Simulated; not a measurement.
# Ti4C2S2, r2SCAN +U with spin-orbit coupling: a self-consistent calculation at fixed positions

Program: an electronic-structure code (development build), plane waves with its own PAW datasets. The cell is strained, with displaced atoms. It was generated, and needn't be a real material.

## Input

Lengths are in Å, energies in eV and positions fractional. Keys for the starting density, mixing and convergence are left out.

```yaml
crystal:
  lattice:
    - [1.618508, 2.796167, -0.025129]
    - [-1.653391, 2.816306, -0.012736]
    - [-0.043241, -0.076276, 11.458971]
  atoms:
    - { symbol: Ti, position: [0.245351, 0.443105, 0.097235], spin: 1, spin_axis: [-0.00377, -0.00666, 0.99997] }
    - { symbol: Ti, position: [0.71637, 0.691606, 0.610616], spin: -1, spin_axis: [-0.00377, -0.00666, 0.99997] }
    - { symbol: Ti, position: [0.375912, 0.319243, 0.397251], spin: 1, spin_axis: [-0.00377, -0.00666, 0.99997] }
    - { symbol: Ti, position: [0.614195, 0.705987, 0.90584], spin: -1, spin_axis: [-0.00377, -0.00666, 0.99997] }
    - { symbol: C, position: [0.000954, 0.98459, 0.00608] }
    - { symbol: C, position: [0.979282, 0.043548, 0.502574] }
    - { symbol: S, position: [0.686947, 0.588597, 0.238983] }
    - { symbol: S, position: [0.364449, 0.377681, 0.740851] }
kpoints:
  mp_grid: { grid: [6, 6, 2], shift: [0.5, 0.5, 0.5] }
magnetization:
  noncollinear: true
  spin_orbit: true
scf:
  occupations: { method: fermi_dirac }
hamiltonian:
  pseudopotentials: { kind: paw_fr }
  xc: r2scan
  hubbard:
    sites: [{ species: Ti, l: d, u: 4.75, j: 0.85 }]
    projectors: all-electron-ortho-atomic
basis:
  ecutwfc: 500
```

## Result

- Free energy: -12324.0171 eV per cell, -1540.5021 eV per atom (its zero depends on the PAW datasets)
- Energy extrapolated to zero smearing: -12324.0122 eV per cell
- Valence electrons: 68
- k-points at the start of the run: 72
- Spin: spinor wavefunctions
- Total spin moment of the cell: about (0.0, 0.0, 0.0) μB

Electrons near each atom are the smooth valence density's integral over a sphere (radii in Å: Ti 1.40, C 1.06, S 1.32). The spheres may overlap, only waves up to 11 Å⁻¹ are summed, and the values aren't ionic charges. The spin moments are the program's own, under a smooth weight round each atom that overlaps its neighbours', so an atom can show some of a neighbour's spin and they needn't add up to the total.

| Atom | Electrons | Spin moment (x, y, z), μB |
|---|---|---|
| Ti 1 | 11.56 | 0.00, 0.00, 0.67 |
| Ti 2 | 11.21 | 0.00, 0.00, -0.69 |
| Ti 3 | 11.01 | 0.00, -0.01, 0.74 |
| Ti 4 | 11.07 | 0.00, 0.01, -0.73 |
| C 5 | 4.11 | 0.00, 0.00, 0.02 |
| C 6 | 3.91 | 0.00, 0.00, -0.01 |
| S 7 | 5.72 | 0.00, 0.00, 0.04 |
| S 8 | 5.74 | 0.00, 0.00, -0.03 |

Eigenvalues of the Hubbard occupation matrices (spin and orbital together):

- Ti 1 3d: 0.06 0.15 0.17 0.18 0.19 0.24 0.24 0.30 0.33 0.87
- Ti 2 3d: 0.08 0.13 0.14 0.14 0.14 0.26 0.28 0.28 0.34 0.88
- Ti 3 3d: 0.07 0.12 0.13 0.13 0.14 0.20 0.25 0.27 0.36 0.90
- Ti 4 3d: 0.06 0.12 0.13 0.15 0.16 0.21 0.25 0.26 0.33 0.92

Long-wave Fourier components of the smooth valence density, as its integral over the cell times exp(-iG·r), in electrons:

| h k l | d, Å | Re | Im |
|---|---|---|---|
| 0 0 1 | 11.458 | 1.00 | 0.16 |
| 0 0 2 | 5.729 | 9.59 | -2.06 |
| 0 0 3 | 3.819 | 3.17 | -0.64 |
| 0 0 4 | 2.865 | -13.1 | 2.45 |
| 0 1 0 | 2.842 | -13.1 | 3.71 |
| 1 0 0 | 2.811 | -9.11 | 0.15 |
| 1 1 0 | 2.806 | -9.39 | 2.87 |
| 0 1 -1 | 2.758 | 7.31 | 1.48 |
| 0 1 1 | 2.758 | -12.5 | 7.63 |
| 1 0 -1 | 2.739 | 10.5 | -1.56 |
| 1 1 -1 | 2.734 | -6.90 | 0.31 |
| 1 0 1 | 2.722 | -8.59 | -4.83 |
| 1 1 1 | 2.717 | 10.4 | -4.08 |
| 0 1 -2 | 2.546 | -0.42 | -2.90 |

This state isn't known to be the ground state.
